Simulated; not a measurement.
# LuB2Co3, r2SCAN +U: a self-consistent calculation at fixed positions

Program: an electronic-structure code (development build), plane waves with its own PAW datasets. The cell is strained, with displaced atoms. It was generated, and needn't be a real material.

## Input

Lengths are in Å, energies in eV and positions fractional. Keys for the starting density, mixing and convergence are left out.

```yaml
crystal:
  lattice:
    - [4.954431, -0.008549, -0.029979]
    - [-2.484619, 4.332259, 0.042831]
    - [-0.018348, 0.019676, 3.048351]
  atoms:
    - { symbol: Lu, position: [0.987509, 0.988814, 0.991509] }
    - { symbol: B, position: [0.281597, 0.622132, 0.0145] }
    - { symbol: B, position: [0.680569, 0.319573, 0.055551] }
    - { symbol: Co, position: [0.497584, 0.030327, 0.514944] }
    - { symbol: Co, position: [0.477979, 0.535769, 0.496392] }
    - { symbol: Co, position: [0.960982, 0.499028, 0.489091] }
kpoints:
  mp_grid: { grid: [4, 4, 6], shift: [0.5, 0.5, 0.0] }
magnetization:
  spin_polarized: false
scf:
  occupations: { method: fermi_dirac, width: 0.0222 }
  lower_state_search: "off"
hamiltonian:
  pseudopotentials: { kind: paw }
  xc: r2scan
  hubbard:
    projectors: all-electron-ortho-atomic
    sites: [{ species: Co, l: d, u_eff: 4.59 }]
basis:
  ecutwfc: 500
```

## Result

- Free energy: -30442.2453 eV per cell, -5073.7076 eV per atom (its zero depends on the PAW datasets)
- Energy extrapolated to zero smearing: -30442.2433 eV per cell
- Valence electrons: 82
- k-points at the start of the run: 48
- Spin: not polarised

Electrons near each atom are the smooth valence density's integral over a sphere (radii in Å: Lu 1.40, B 1.15, Co 1.39). The spheres may overlap, only waves up to 11 Å⁻¹ are summed, and the values aren't ionic charges.

| Atom | Electrons |
|---|---|
| Lu 1 | 22.95 |
| B 2 | 3.04 |
| B 3 | 3.29 |
| Co 4 | 17.42 |
| Co 5 | 17.39 |
| Co 6 | 17.77 |

Eigenvalues of the Hubbard occupation matrices (for one spin):

- Co 4 3d: 0.67 0.70 0.80 0.90 0.92
- Co 5 3d: 0.68 0.71 0.79 0.90 0.92
- Co 6 3d: 0.69 0.71 0.79 0.90 0.90

Long-wave Fourier components of the smooth valence density, as its integral over the cell times exp(-iG·r), in electrons:

| h k l | d, Å | Re | Im |
|---|---|---|---|
| 0 1 0 | 4.328 | 3.44 | 1.38 |
| 1 -1 0 | 4.306 | 3.08 | -0.92 |
| 1 0 0 | 4.293 | 4.09 | 2.77 |
| 0 0 1 | 3.048 | -18.3 | 0.27 |
| 1 -1 -1 | 2.508 | 25.8 | 0.60 |
| 0 1 1 | 2.507 | 25.5 | 3.76 |
| 1 -2 0 | 2.497 | 8.05 | -9.65 |
| 1 0 -1 | 2.490 | 25.8 | 0.64 |
| 1 1 0 | 2.490 | 5.77 | 1.01 |
| 1 0 1 | 2.481 | 26.4 | -0.55 |
| 2 -1 0 | 2.477 | 7.87 | -6.98 |
| 0 1 -1 | 2.477 | 25.4 | -2.53 |
| 1 -1 1 | 2.468 | 25.4 | 1.75 |
| 0 2 0 | 2.164 | 41.9 | -6.45 |

This state isn't known to be the ground state.
